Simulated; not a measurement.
# Au2Br, a composed functional: a self-consistent calculation at fixed positions

Program: an electronic-structure code (development build), plane waves with its own PAW datasets. The cell is a crystal's, with a point defect. It was generated, and needn't be a real material.

## Input

Lengths are in Å, energies in eV and positions fractional. Keys for the starting density, mixing and convergence are left out.

```yaml
crystal:
  lattice:
    - [-2.818748, 0.136451, 2.869382]
    - [2.781828, 0.003003, 2.832463]
    - [-0.133449, 5.796074, 0.139454]
  atoms:
    - { symbol: Au, position: [0.002599, 0.970073, 0.996704] }
    - { symbol: Au, position: [0.447973, 0.486259, 0.500465] }
    - { symbol: Br, position: [0.990058, 0.506686, 0.237647] }
kpoints:
  mp_grid: { grid: [3, 3, 2], shift: [0, 0, 0] }
magnetization:
  spin_polarized: false
scf:
  occupations: { method: fermi_dirac }
hamiltonian:
  pseudopotentials: { kind: paw }
  xc:
    exchange: pbe
    correlation: pbe
    exx: { coeff: 0.358, omega: 0.22 }
basis:
  ecutwfc: 420
```

## Result

The hybrid ran on the mesh above. Its free energy and density were then corrected to a 5×5×3 mesh, by adding the change that a PBE run showed between the two meshes.

- Free energy: -29089.9176 eV per cell, -9696.6392 eV per atom (its zero depends on the PAW datasets)
- Valence electrons: 45
- k-points at the start of the run: 10
- Spin: not polarised

Electrons near each atom are the smooth valence density's integral over a sphere (radii in Å: Au 1.40, Br 1.40). The spheres may overlap, only waves up to 11 Å⁻¹ are summed, and the values aren't ionic charges.

| Atom | Electrons |
|---|---|
| Au 1 | 17.85 |
| Au 2 | 17.75 |
| Br 3 | 6.44 |

Long-wave Fourier components of the smooth valence density, as its integral over the cell times exp(-iG·r), in electrons:

| h k l | d, Å | Re | Im |
|---|---|---|---|
| 0 0 1 | 5.786 | 0.40 | -4.98 |
| 1 0 0 | 4.015 | 4.88 | -4.60 |
| 0 1 0 | 3.969 | -4.33 | 1.64 |
| 1 0 1 | 3.407 | 25.8 | 0.81 |
| 0 1 1 | 3.274 | 24.8 | 6.89 |
| 0 1 -1 | 3.272 | 24.6 | 0.08 |
| 1 0 -1 | 3.200 | 24.2 | 6.67 |
| 0 0 2 | 2.893 | 20.2 | -0.03 |
| 1 1 0 | 2.848 | 18.8 | 6.41 |
| 1 -1 0 | 2.798 | 19.1 | 0.12 |
| 1 1 1 | 2.606 | 0.45 | -0.16 |
| 1 -1 1 | 2.566 | -0.23 | -2.39 |
| 1 1 -1 | 2.508 | 0.63 | -4.25 |
| 1 -1 -1 | 2.474 | 0.07 | -6.20 |

This state isn't known to be the ground state.
